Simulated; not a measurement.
# InLu3N, HSE06 with spin-orbit coupling: a self-consistent calculation at fixed positions

Program: an electronic-structure code (development build), plane waves with its own PAW datasets. The cell is strained, with displaced atoms. It was generated, and needn't be a real material.

## Input

Lengths are in Å, energies in eV and positions fractional. Keys for the starting density, mixing and convergence are left out.

```yaml
crystal:
  lattice:
    - [4.672377, -0.150741, 0.102427]
    - [-0.150741, 4.525997, -0.102961]
    - [0.102427, -0.102961, 4.866503]
  atoms:
    - { symbol: In, position: [0.976574, 0.010297, 0.982882] }
    - { symbol: Lu, position: [0.429055, 0.468592, 0.017052] }
    - { symbol: Lu, position: [0.939104, 0.509695, 0.472499] }
    - { symbol: Lu, position: [0.552252, 0.995952, 0.46161] }
    - { symbol: "N", position: [0.505804, 0.498444, 0.488825] }
kpoints:
  mp_grid: { grid: [2, 2, 2], shift: [0, 0, 0] }
magnetization:
  noncollinear: true
  spin_orbit: true
scf:
  occupations: { method: fermi_dirac }
hamiltonian:
  pseudopotentials: { kind: paw_fr }
  xc: hse06
basis:
  ecutwfc: 420
```

## Result

The hybrid ran on the mesh above. Its free energy and density were then corrected to a 4×4×4 mesh, by adding the change that a PBE run showed between the two meshes.

- Free energy: -50187.6464 eV per cell, -10037.5293 eV per atom (its zero depends on the PAW datasets)
- Valence electrons: 93
- k-points at the start of the run: 8
- Spin: spinor wavefunctions, with every site's spin moment under 0.01 μB

Electrons near each atom are the smooth valence density's integral over a sphere (radii in Å: In 1.40, Lu 1.40, N 1.02). The spheres may overlap, only waves up to 11 Å⁻¹ are summed, and the values aren't ionic charges.

| Atom | Electrons |
|---|---|
| In 1 | 11.65 |
| Lu 2 | 22.92 |
| Lu 3 | 23.21 |
| Lu 4 | 23.10 |
| N 5 | 5.01 |

Long-wave Fourier components of the smooth valence density, as its integral over the cell times exp(-iG·r), in electrons:

| h k l | d, Å | Re | Im |
|---|---|---|---|
| 0 0 1 | 4.860 | -14.4 | -10.2 |
| 1 0 0 | 4.662 | -13.4 | 7.24 |
| 0 1 0 | 4.516 | -14.5 | -2.97 |
| 1 0 1 | 3.435 | -2.60 | -15.2 |
| 0 1 -1 | 3.379 | -5.42 | -7.50 |
| 1 -1 0 | 3.353 | -4.00 | 4.53 |
| 1 0 -1 | 3.298 | -5.92 | -23.1 |
| 0 1 1 | 3.241 | -5.48 | -3.66 |
| 1 1 0 | 3.144 | -7.99 | 10.7 |
| 1 -1 1 | 2.841 | 50.0 | 12.3 |
| 1 -1 -1 | 2.685 | 47.3 | 1.98 |
| 1 1 -1 | 2.642 | 44.3 | 5.09 |
| 1 1 1 | 2.638 | 46.7 | 15.7 |
| 0 0 2 | 2.430 | 50.7 | 10.5 |

This state isn't known to be the ground state.
